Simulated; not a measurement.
# Zn2P2Ca, r2SCAN0: a self-consistent calculation at fixed positions

Program: an electronic-structure code (development build), plane waves with its own PAW datasets. The cell is strained, with displaced atoms. It was generated, and needn't be a real material.

## Input

Lengths are in Å, energies in eV and positions fractional. Keys for the starting density, mixing and convergence are left out.

```yaml
crystal:
  lattice:
    - [1.954248, 3.465629, 0.02959]
    - [-2.038835, 3.514465, 0.017689]
    - [0.020146, 0.046211, 6.78303]
  atoms:
    - { symbol: Zn, position: [0.354125, 0.31923, 0.635562] }
    - { symbol: Zn, position: [0.654158, 0.688886, 0.376784] }
    - { symbol: P, position: [0.336168, 0.329759, 0.260465] }
    - { symbol: P, position: [0.661902, 0.673923, 0.750128] }
    - { symbol: Ca, position: [0.984203, 0.009393, 0.99264] }
kpoints:
  mp_grid: { grid: [3, 3, 2], shift: [0, 0, 0] }
magnetization:
  spin_polarized: false
scf:
  occupations: { method: methfessel_paxton, width: 0.073 }
hamiltonian:
  pseudopotentials: { kind: paw }
  xc: r2scan0
basis:
  ecutwfc: 500
```

## Result

The hybrid ran on the mesh above. Its free energy and density were then corrected to a 5×5×3 mesh, by adding the change that an r2SCAN run showed between the two meshes.

- Free energy: -9992.0350 eV per cell, -1998.4070 eV per atom (its zero depends on the PAW datasets)
- Valence electrons: 44
- k-points at the start of the run: 10
- Spin: not polarised

Electrons near each atom are the smooth valence density's integral over a sphere (radii in Å: Zn 1.40, P 1.39, Ca 1.40). The spheres may overlap, only waves up to 11 Å⁻¹ are summed, and the values aren't ionic charges.

| Atom | Electrons |
|---|---|
| Zn 1 | 11.33 |
| Zn 2 | 11.32 |
| P 3 | 4.69 |
| P 4 | 4.73 |
| Ca 5 | 8.45 |

Long-wave Fourier components of the smooth valence density, as its integral over the cell times exp(-iG·r), in electrons:

| h k l | d, Å | Re | Im |
|---|---|---|---|
| 0 0 1 | 6.782 | -6.81 | 0.97 |
| 0 1 0 | 3.502 | -3.31 | -0.16 |
| 1 1 0 | 3.489 | -5.48 | 0.73 |
| 1 0 0 | 3.429 | -6.94 | 0.89 |
| 0 0 2 | 3.391 | 0.44 | 0.98 |
| 1 1 1 | 3.120 | 4.50 | 0.79 |
| 0 1 1 | 3.114 | 18.4 | -0.96 |
| 0 1 -1 | 3.110 | 2.53 | -0.61 |
| 1 1 -1 | 3.085 | 19.1 | -0.34 |
| 1 0 1 | 3.075 | 19.3 | -0.18 |
| 1 0 -1 | 3.046 | 5.77 | 0.40 |
| 1 1 2 | 2.449 | 18.7 | -1.16 |
| 0 1 2 | 2.438 | -7.66 | 1.45 |
| 0 1 -2 | 2.434 | 19.4 | 0.07 |

This state isn't known to be the ground state.
